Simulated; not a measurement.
# ClO6H6, a composed functional: a self-consistent calculation at fixed positions

Program: an electronic-structure code (development build), plane waves with its own PAW datasets. The system is an isolated atom, molecule or cluster in a periodic box.

## Input

Lengths are in Å, energies in eV and positions fractional. Keys for the starting density, mixing and convergence are left out.

```yaml
crystal:
  lattice:
    - [14.377486, 0.0, 0.0]
    - [0.0, 14.418304, 0.0]
    - [0.0, 0.0, 15.182683]
  atoms:
    - { symbol: Cl, position: [0.523697295, 0.471161802, 0.518492476] }
    - { symbol: O, position: [0.45123916, 0.388474362, 0.52931946] }
    - { symbol: H, position: [0.389577246, 0.401356887, 0.50176867] }
    - { symbol: O, position: [0.485766447, 0.512571066, 0.613349328] }
    - { symbol: H, position: [0.437509527, 0.555680081, 0.614032679] }
    - { symbol: O, position: [0.594279327, 0.559034075, 0.503926345] }
    - { symbol: H, position: [0.565063528, 0.611525638, 0.477434508] }
    - { symbol: O, position: [0.56203549, 0.430070083, 0.432315113] }
    - { symbol: H, position: [0.518122481, 0.451760642, 0.368916442] }
    - { symbol: O, position: [0.440567305, 0.536209514, 0.47018446] }
    - { symbol: H, position: [0.407082187, 0.57499273, 0.506286808] }
    - { symbol: O, position: [0.596888169, 0.411307385, 0.56687019] }
    - { symbol: H, position: [0.610422754, 0.425209408, 0.631083558] }
kpoints:
  mp_grid: { grid: [1, 1, 1], shift: [0.0, 0.0, 0.0] }
magnetization:
  spin_polarized: true
scf:
  occupations: { method: fermi_dirac }
hamiltonian:
  pseudopotentials: { kind: paw }
  xc: { exchange: rpw86, correlation: vwn5 }
basis:
  ecutwfc: 420
```

## Result

- Free energy: -4679.7347 eV per cell, -359.9796 eV per atom (its zero depends on the PAW datasets)
- Energy extrapolated to zero smearing: -4679.6653 eV per cell
- Valence electrons: 49
- k-points at the start of the run: 1
- Spin: collinear, with every site's spin moment under 0.01 μB

Electrons near each atom are the smooth valence density's integral over a sphere (radii in Å: Cl 1.28, O 0.95, H 0.66). The spheres may overlap, only waves up to 11 Å⁻¹ are summed, and the values aren't ionic charges.

| Atom | Electrons |
|---|---|
| Cl 1 | 9.84 |
| O 2 | 6.01 |
| H 3 | 0.97 |
| O 4 | 6.03 |
| H 5 | 1.15 |
| O 6 | 6.00 |
| H 7 | 1.09 |
| O 8 | 5.92 |
| H 9 | 0.63 |
| O 10 | 6.02 |
| H 11 | 1.19 |
| O 12 | 6.03 |
| H 13 | 0.91 |

Long-wave Fourier components of the smooth valence density, as its integral over the cell times exp(-iG·r), in electrons:

| h k l | d, Å | Re | Im |
|---|---|---|---|
| 0 0 1 | 15.183 | -44.6 | 5.32 |
| 0 1 0 | 14.418 | -43.8 | -6.74 |
| 1 0 0 | 14.377 | -44.0 | 5.23 |
| 0 1 1 | 10.455 | 40.7 | 1.32 |
| 0 1 -1 | 10.455 | 38.8 | 10.9 |
| 1 0 1 | 10.440 | 39.6 | -9.55 |
| 1 0 -1 | 10.440 | 40.3 | 0.06 |
| 1 1 0 | 10.181 | 40.5 | 1.42 |
| 1 -1 0 | 10.181 | 38.3 | -10.7 |
| 1 1 1 | 8.456 | -36.8 | 3.29 |
| 1 1 -1 | 8.456 | -36.1 | -5.84 |
| 1 -1 1 | 8.456 | -33.9 | 13.9 |
| 1 -1 -1 | 8.456 | -35.9 | 5.64 |
| 0 0 2 | 7.591 | 33.4 | -7.96 |

This state isn't known to be the ground state.
